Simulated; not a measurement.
# BaH2, r2SCAN: a self-consistent calculation at fixed positions

Program: an electronic-structure code (development build), plane waves with its own PAW datasets. The system is an isolated atom, molecule or cluster in a periodic box.

## Input

Lengths are in Å, energies in eV and positions fractional. Keys for the starting density, mixing and convergence are left out.

```yaml
crystal:
  lattice:
    - [14.932209, 0.0, 0.0]
    - [0.0, 14.932209, 0.0]
    - [0.0, 0.0, 14.932209]
  atoms:
    - { symbol: Ba, position: [0.5, 0.5, 0.5] }
    - { symbol: H, position: [0.5, 0.5, 0.660972401] }
    - { symbol: H, position: [0.5, 0.5, 0.339027599] }
kpoints:
  mp_grid: { grid: [1, 1, 1], shift: [0.0, 0.0, 0.0] }
magnetization:
  spin_polarized: false
scf:
  occupations: { method: fermi_dirac, width: 0.0614 }
  lower_state_search: "off"
hamiltonian:
  pseudopotentials: { kind: paw }
  xc: r2scan
basis:
  ecutwfc: 500
```

## Result

- Free energy: -5994.2100 eV per cell, -1998.0700 eV per atom (its zero depends on the PAW datasets)
- Energy extrapolated to zero smearing: -5994.2100 eV per cell
- Valence electrons: 12
- k-points at the start of the run: 1
- Spin: not polarised

Electrons near each atom are the smooth valence density's integral over a sphere (radii in Å: Ba 1.40, H 0.66). The spheres may overlap, only waves up to 11 Å⁻¹ are summed, and the values aren't ionic charges.

| Atom | Electrons |
|---|---|
| Ba 1 | 7.31 |
| H 2 | 0.61 |
| H 3 | 0.61 |

Long-wave Fourier components of the smooth valence density, as its integral over the cell times exp(-iG·r), in electrons:

| h k l | d, Å | Re | Im |
|---|---|---|---|
| 0 0 1 | 14.932 | -9.98 | 0.00 |
| 0 1 0 | 14.932 | -11.6 | 0.00 |
| 1 0 0 | 14.932 | -11.6 | 0.00 |
| 0 1 1 | 10.559 | 9.64 | 0.00 |
| 0 1 -1 | 10.559 | 9.64 | 0.00 |
| 1 0 1 | 10.559 | 9.64 | 0.00 |
| 1 0 -1 | 10.559 | 9.64 | 0.00 |
| 1 1 0 | 10.559 | 11.2 | 0.00 |
| 1 -1 0 | 10.559 | 11.2 | 0.00 |
| 1 1 1 | 8.621 | -9.32 | 0.00 |
| 1 1 -1 | 8.621 | -9.32 | 0.00 |
| 1 -1 1 | 8.621 | -9.32 | 0.00 |
| 1 -1 -1 | 8.621 | -9.32 | 0.00 |
| 0 0 2 | 7.466 | 5.97 | 0.00 |

This state isn't known to be the ground state.
